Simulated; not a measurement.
# Ni4Lu4Pb2, PBE: a self-consistent calculation at fixed positions

Program: an electronic-structure code (development build), plane waves with its own PAW datasets. The cell is a known structure type with other elements put in, then strained and with its atoms displaced. It was generated, and needn't be a real material.

## Input

Lengths are in Å, energies in eV and positions fractional. Keys for the starting density, mixing and convergence are left out.

```yaml
crystal:
  lattice:
    - [7.410994, 0.257105, 0.173015]
    - [0.257105, 7.396771, 0.199054]
    - [0.080062, 0.092111, 3.683116]
  atoms:
    - { symbol: Ni, position: [0.367351, 0.865934, 0.010095] }
    - { symbol: Ni, position: [0.121135, 0.397795, 0.967004] }
    - { symbol: Ni, position: [0.609238, 0.143234, 0.999575] }
    - { symbol: Ni, position: [0.883448, 0.644913, 0.99858] }
    - { symbol: Lu, position: [0.178856, 0.694304, 0.497945] }
    - { symbol: Lu, position: [0.340358, 0.161763, 0.479354] }
    - { symbol: Lu, position: [0.820299, 0.322029, 0.5435] }
    - { symbol: Lu, position: [0.675052, 0.823395, 0.492433] }
    - { symbol: Pb, position: [0.01054, 0.994213, 0.986696] }
    - { symbol: Pb, position: [0.482943, 0.495559, 0.001063] }
kpoints:
  mp_grid: { grid: [3, 3, 5], shift: [0.5, 0.5, 0.0] }
magnetization:
  spin_polarized: false
scf:
  occupations: { method: fermi_dirac }
  lower_state_search: "off"
hamiltonian:
  pseudopotentials: { kind: paw }
  xc: pbe
basis:
  ecutwfc: 420
```

## Result

- Free energy: -106105.0277 eV per cell, -10610.5028 eV per atom (its zero depends on the PAW datasets)
- Energy extrapolated to zero smearing: -106104.9129 eV per cell
- Valence electrons: 200
- k-points at the start of the run: 23
- Spin: not polarised

Electrons near each atom are the smooth valence density's integral over a sphere (radii in Å: Ni 1.38, Lu 1.40, Pb 1.40). The spheres may overlap, only waves up to 11 Å⁻¹ are summed, and the values aren't ionic charges.

| Atom | Electrons |
|---|---|
| Ni 1 | 17.68 |
| Ni 2 | 17.53 |
| Ni 3 | 17.67 |
| Ni 4 | 17.63 |
| Lu 5 | 22.99 |
| Lu 6 | 22.91 |
| Lu 7 | 22.88 |
| Lu 8 | 22.90 |
| Pb 9 | 12.21 |
| Pb 10 | 12.19 |

Long-wave Fourier components of the smooth valence density, as the integral over the cell of the density times exp(-iG·r), in electrons:

| h k l | d, Å | Re | Im |
|---|---|---|---|
| 1 0 0 | 7.393 | -2.64 | -3.19 |
| 0 1 0 | 7.377 | 2.27 | 4.73 |
| 1 1 0 | 5.408 | -22.8 | 4.83 |
| 1 -1 0 | 5.053 | -32.5 | -8.17 |
| 2 0 0 | 3.696 | -21.7 | 2.62 |
| 0 2 0 | 3.688 | -32.9 | 2.13 |
| 0 0 1 | 3.677 | 1.82 | 4.53 |
| 2 1 0 | 3.398 | 11.6 | -4.39 |
| 1 2 0 | 3.393 | -9.65 | -3.84 |
| 0 1 1 | 3.358 | 0.49 | -5.86 |
| 1 0 1 | 3.349 | -1.90 | 3.84 |
| 1 0 -1 | 3.238 | 7.16 | -10.5 |
| 0 1 -1 | 3.227 | -10.9 | 6.05 |
| 2 -1 0 | 3.219 | -11.8 | 7.24 |

This state isn't known to be the ground state. Spin polarisation was switched off, and a magnetic state may lie much lower.
